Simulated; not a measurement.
# C3NH5, HSE06: a self-consistent calculation at fixed positions

Program: an electronic-structure code (development build), plane waves with its own PAW datasets. The system is an isolated atom, molecule or cluster in a periodic box.

## Input

Lengths are in Å, energies in eV and positions fractional. Keys for the starting density, mixing and convergence are left out.

```yaml
crystal:
  lattice:
    - [11.300411, 0.0, 0.0]
    - [0.0, 11.602363, 0.0]
    - [0.0, 0.0, 10.316239]
  atoms:
    - { symbol: C, position: [0.385006331, 0.588241602, 0.555955944] }
    - { symbol: "N", position: [0.510920998, 0.578875019, 0.504718879] }
    - { symbol: C, position: [0.538052312, 0.483796804, 0.449427375] }
    - { symbol: C, position: [0.580869296, 0.3936212, 0.393537847] }
    - { symbol: H, position: [0.376973404, 0.552656247, 0.64061508] }
    - { symbol: H, position: [0.328085485, 0.547745387, 0.483755237] }
    - { symbol: H, position: [0.365646723, 0.680452961, 0.564343306] }
    - { symbol: H, position: [0.520162237, 0.319547039, 0.381569129] }
    - { symbol: H, position: [0.671914515, 0.383019366, 0.35938492] }
kpoints:
  mp_grid: { grid: [1, 1, 1], shift: [0, 0, 0] }
magnetization:
  spin_polarized: false
scf:
  occupations: { method: gaussian, width: 0.0179 }
hamiltonian:
  pseudopotentials: { kind: paw }
  xc: hse06
basis:
  ecutwfc: 420
```

## Result

- Free energy: -1213.5430 eV per cell, -134.8381 eV per atom (its zero depends on the PAW datasets)
- Valence electrons: 22
- k-points at the start of the run: 1
- Spin: not polarised

Electrons near each atom are the smooth valence density's integral over a sphere (radii in Å: C 1.06, N 1.02, H 0.66). The spheres may overlap, only waves up to 11 Å⁻¹ are summed, and the values aren't ionic charges.

| Atom | Electrons |
|---|---|
| C 1 | 4.69 |
| N 2 | 5.35 |
| C 3 | 4.70 |
| C 4 | 4.70 |
| H 5 | 1.05 |
| H 6 | 0.88 |
| H 7 | 0.88 |
| H 8 | 0.82 |
| H 9 | 0.83 |

Long-wave Fourier components of the smooth valence density, as its integral over the cell times exp(-iG·r), in electrons:

| h k l | d, Å | Re | Im |
|---|---|---|---|
| 0 1 0 | 11.602 | -17.8 | 1.58 |
| 1 0 0 | 11.300 | -18.1 | -0.55 |
| 0 0 1 | 10.316 | -18.8 | -2.46 |
| 1 1 0 | 8.095 | 18.8 | -0.69 |
| 1 -1 0 | 8.095 | 10.7 | 1.63 |
| 0 1 1 | 7.710 | 11.5 | -0.40 |
| 0 1 -1 | 7.710 | 19.1 | -3.98 |
| 1 0 1 | 7.619 | 19.1 | 3.17 |
| 1 0 -1 | 7.619 | 12.0 | -1.42 |
| 1 1 1 | 6.369 | -15.8 | -1.06 |
| 1 1 -1 | 6.369 | -16.2 | 3.05 |
| 1 -1 1 | 6.369 | -15.2 | -3.66 |
| 1 -1 -1 | 6.369 | -3.86 | -1.05 |
| 0 2 0 | 5.801 | 8.46 | -3.01 |

This state isn't known to be the ground state.
